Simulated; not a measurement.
# Al4Eu2, PBEsol +U: a self-consistent calculation at fixed positions

Program: an electronic-structure code (development build), plane waves with its own PAW datasets. The cell is strained, with displaced atoms. It was generated, and needn't be a real material.

## Input

Lengths are in Å, energies in eV and positions fractional. Keys for the starting density, mixing and convergence are left out.

```yaml
crystal:
  lattice:
    - [0.027944, 3.928576, 4.028163]
    - [3.97498, 0.018358, 4.037749]
    - [3.967877, 3.93106, 0.02546]
  atoms:
    - { symbol: Al, position: [0.611933, 0.629414, 0.616053] }
    - { symbol: Al, position: [0.146446, 0.601214, 0.633343] }
    - { symbol: Al, position: [0.636403, 0.637843, 0.110867] }
    - { symbol: Al, position: [0.619815, 0.139931, 0.621554] }
    - { symbol: Eu, position: [0.995903, 0.976552, 0.013891], spin: 7, spin_axis: [0.53916, 0.79633, 0.27417] }
    - { symbol: Eu, position: [0.256854, 0.236919, 0.253209], spin: 7, spin_axis: [-0.81642, -0.40908, 0.40756] }
kpoints:
  mp_grid: { grid: [4, 4, 4], shift: [0.5, 0.5, 0.0] }
magnetization:
  noncollinear: true
  spin_orbit: false
scf:
  occupations: { method: fermi_dirac }
hamiltonian:
  pseudopotentials: { kind: paw }
  xc: pbesol
  hubbard:
    projectors: all-electron-ortho-atomic
    sites: [{ species: Eu, l: f, u_eff: 2.15 }]
basis:
  ecutwfc: 420
```

## Result

- Free energy: -19428.9652 eV per cell, -3238.1609 eV per atom (its zero depends on the PAW datasets)
- Energy extrapolated to zero smearing: -19428.8884 eV per cell
- Valence electrons: 46
- k-points at the start of the run: 64
- Spin: spinor wavefunctions
- Total spin moment of the cell: about (-4.6, 6.2, 10.9) μB

Electrons near each atom are the smooth valence density's integral over a sphere (radii in Å: Al 1.40, Eu 1.40). The spheres may overlap, only waves up to 11 Å⁻¹ are summed, and the values aren't ionic charges. The spin moments are the program's own, under a smooth weight round each atom that overlaps its neighbours', so an atom can show some of a neighbour's spin and they needn't add up to the total.

| Atom | Electrons | Spin moment (x, y, z), μB |
|---|---|---|
| Al 1 | 2.14 | 0.00, 0.01, 0.01 |
| Al 2 | 2.15 | 0.00, 0.01, 0.01 |
| Al 3 | 2.13 | 0.00, 0.01, 0.01 |
| Al 4 | 2.14 | 0.00, 0.01, 0.01 |
| Eu 5 | 14.94 | -0.43, 4.29, 4.78 |
| Eu 6 | 14.95 | -3.74, 1.27, 5.07 |

Eigenvalues of the Hubbard occupation matrices (spin and orbital together):

- Eu 5 4f: 0.00 0.00 0.00 0.00 0.00 0.00 0.00 0.96 0.96 0.97 0.97 0.97 0.97 0.98
- Eu 6 4f: 0.00 0.00 0.00 0.00 0.00 0.00 0.00 0.96 0.96 0.97 0.97 0.97 0.97 0.98

Long-wave Fourier components of the smooth valence density, as its integral over the cell times exp(-iG·r), in electrons:

| h k l | d, Å | Re | Im |
|---|---|---|---|
| 1 1 1 | 4.606 | 10.2 | 12.2 |
| 0 1 0 | 4.578 | 11.5 | -8.97 |
| 0 0 1 | 4.568 | 10.5 | -11.8 |
| 1 0 0 | 4.564 | 9.98 | -10.6 |
| 1 1 0 | 4.020 | -0.25 | 1.63 |
| 0 1 1 | 3.957 | 0.24 | -0.03 |
| 1 0 1 | 3.921 | 0.46 | 0.01 |
| 1 2 1 | 2.833 | 18.1 | 3.07 |
| 2 1 1 | 2.812 | 18.2 | 0.73 |
| 1 0 -1 | 2.808 | 18.2 | 0.94 |
| 0 1 -1 | 2.801 | 17.9 | 3.22 |
| 1 1 2 | 2.792 | 18.1 | -0.16 |
| 1 -1 0 | 2.778 | 17.9 | -2.12 |
| 2 2 1 | 2.425 | 8.16 | -5.93 |

This state isn't known to be the ground state.
